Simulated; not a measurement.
# GaMn3C, r2SCAN50: a self-consistent calculation at fixed positions

Program: an electronic-structure code (development build), plane waves with its own PAW datasets. The cell matches entry 1008110 of the Crystallography Open Database, at 0.989 times its volume per atom.

## Input

Lengths are in Å, energies in eV and positions fractional. Keys for the starting density, mixing and convergence are left out.

```yaml
crystal:
  lattice:
    - [3.881636, 0.0, 0.0]
    - [0.0, 3.881636, 0.0]
    - [0.0, 0.0, 3.881636]
  atoms:
    - { symbol: Ga, position: [0.0, 0.0, 0.0] }
    - { symbol: Mn, position: [0.0, 0.5, 0.5] }
    - { symbol: Mn, position: [0.5, 0.0, 0.5] }
    - { symbol: Mn, position: [0.5, 0.5, 0.0] }
    - { symbol: C, position: [0.5, 0.5, 0.5] }
kpoints:
  mp_grid: { grid: [3, 3, 3], shift: [0, 0, 0] }
magnetization:
  spin_polarized: false
scf:
  occupations: { method: fermi_dirac }
hamiltonian:
  pseudopotentials: { kind: paw }
  xc: r2scan50
basis:
  ecutwfc: 500
```

## Result

The hybrid ran on the mesh above. Its free energy and density were then corrected to a 5×5×5 mesh, by adding the change that an r2SCAN run showed between the two meshes.

- Free energy: -15731.7728 eV per cell, -3146.3546 eV per atom (its zero depends on the PAW datasets)
- Valence electrons: 62
- k-points at the start of the run: 4
- Spin: not polarised

Electrons near each atom are the smooth valence density's integral over a sphere (radii in Å: Ga 1.40, Mn 1.40, C 1.06). The spheres may overlap, only waves up to 11 Å⁻¹ are summed, and the values aren't ionic charges.

| Atom | Electrons |
|---|---|
| Ga 1 | 12.16 |
| Mn 2 | 15.06 |
| Mn 3 | 15.06 |
| Mn 4 | 15.06 |
| C 5 | 4.23 |

Long-wave Fourier components of the smooth valence density, as its integral over the cell times exp(-iG·r), in electrons:

| h k l | d, Å | Re | Im |
|---|---|---|---|
| 0 0 1 | 3.882 | -4.48 | 0.00 |
| 0 1 0 | 3.882 | -4.48 | 0.00 |
| 1 0 0 | 3.882 | -4.48 | 0.00 |
| 0 1 1 | 2.745 | 0.90 | 0.00 |
| 0 1 -1 | 2.745 | 0.90 | 0.00 |
| 1 0 1 | 2.745 | 0.90 | 0.00 |
| 1 0 -1 | 2.745 | 0.90 | 0.00 |
| 1 1 0 | 2.745 | 0.90 | 0.00 |
| 1 -1 0 | 2.745 | 0.90 | 0.00 |
| 1 1 1 | 2.241 | 30.9 | 0.00 |
| 1 1 -1 | 2.241 | 30.9 | 0.00 |
| 1 -1 1 | 2.241 | 30.9 | 0.00 |
| 1 -1 -1 | 2.241 | 30.9 | 0.00 |
| 0 0 2 | 1.941 | 29.4 | 0.00 |

This state isn't known to be the ground state.
